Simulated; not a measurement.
# GaMn3N, PBE +U: a self-consistent calculation at fixed positions

Program: an electronic-structure code (development build), plane waves with its own PAW datasets. The cell is strained, with displaced atoms. It was generated, and needn't be a real material.

## Input

Lengths are in Å, energies in eV and positions fractional. Keys for the starting density, mixing and convergence are left out.

```yaml
crystal:
  lattice:
    - [3.796677, -0.023452, 0.007505]
    - [-0.023452, 3.82443, 0.050697]
    - [0.007505, 0.050697, 3.912506]
  atoms:
    - { symbol: Ga, position: [0.967778, 0.985243, 0.00764] }
    - { symbol: Mn, position: [0.985966, 0.500011, 0.501333], spin: 4.5 }
    - { symbol: Mn, position: [0.502765, 0.013413, 0.496588], spin: 4.5 }
    - { symbol: Mn, position: [0.492395, 0.499632, 0.007198], spin: 4.5 }
    - { symbol: "N", position: [0.515217, 0.487653, 0.501104] }
kpoints:
  mp_grid: { grid: [5, 5, 5], shift: [0.5, 0.0, 0.0] }
magnetization:
  spin_polarized: true
scf:
  occupations: { method: fermi_dirac }
hamiltonian:
  pseudopotentials: { kind: paw }
  xc: pbe
  hubbard:
    projectors: atomic
    sites: [{ species: Mn, l: d, u_eff: 4.14 }]
    double_counting: amf
basis:
  ecutwfc: 420
```

## Result

- Free energy: -15867.1437 eV per cell, -3173.4287 eV per atom (its zero depends on the PAW datasets)
- Energy extrapolated to zero smearing: -15867.1183 eV per cell
- Valence electrons: 63
- k-points at the start of the run: 63
- Spin: collinear
- Total spin moment of the cell: about 2.3 μB

Electrons near each atom are the smooth valence density's integral over a sphere (radii in Å: Ga 1.40, Mn 1.40, N 1.02). The spheres may overlap, only waves up to 11 Å⁻¹ are summed, and the values aren't ionic charges. The spin moments are the program's own, from other spheres that don't overlap.

| Atom | Electrons | Spin moment, μB |
|---|---|---|
| Ga 1 | 12.32 | -0.04 |
| Mn 2 | 15.28 | 0.68 |
| Mn 3 | 15.22 | 0.65 |
| Mn 4 | 15.05 | 0.68 |
| N 5 | 5.33 | 0.22 |

Long-wave Fourier components of the smooth valence density, as the integral over the cell of the density times exp(-iG·r), in electrons:

| h k l | d, Å | Re | Im |
|---|---|---|---|
| 0 0 1 | 3.912 | -5.57 | -1.17 |
| 0 1 0 | 3.823 | -5.56 | -0.38 |
| 1 0 0 | 3.796 | -5.68 | 3.12 |
| 0 1 1 | 2.771 | 1.95 | 1.60 |
| 1 0 1 | 2.730 | 1.84 | 0.23 |
| 1 0 -1 | 2.719 | 1.71 | -0.40 |
| 1 -1 0 | 2.711 | 1.85 | -0.69 |
| 0 1 -1 | 2.699 | 1.88 | 2.13 |
| 1 1 0 | 2.677 | 1.59 | 3.04 |
| 1 -1 -1 | 2.244 | 30.0 | 3.57 |
| 1 1 1 | 2.232 | 29.7 | 1.94 |
| 1 -1 1 | 2.212 | 29.7 | 2.31 |
| 1 1 -1 | 2.188 | 28.9 | 3.09 |
| 0 0 2 | 1.956 | 30.7 | -1.15 |

A later search on this cell and these settings reached a state 10 meV per atom lower, so the state above isn't the ground state.
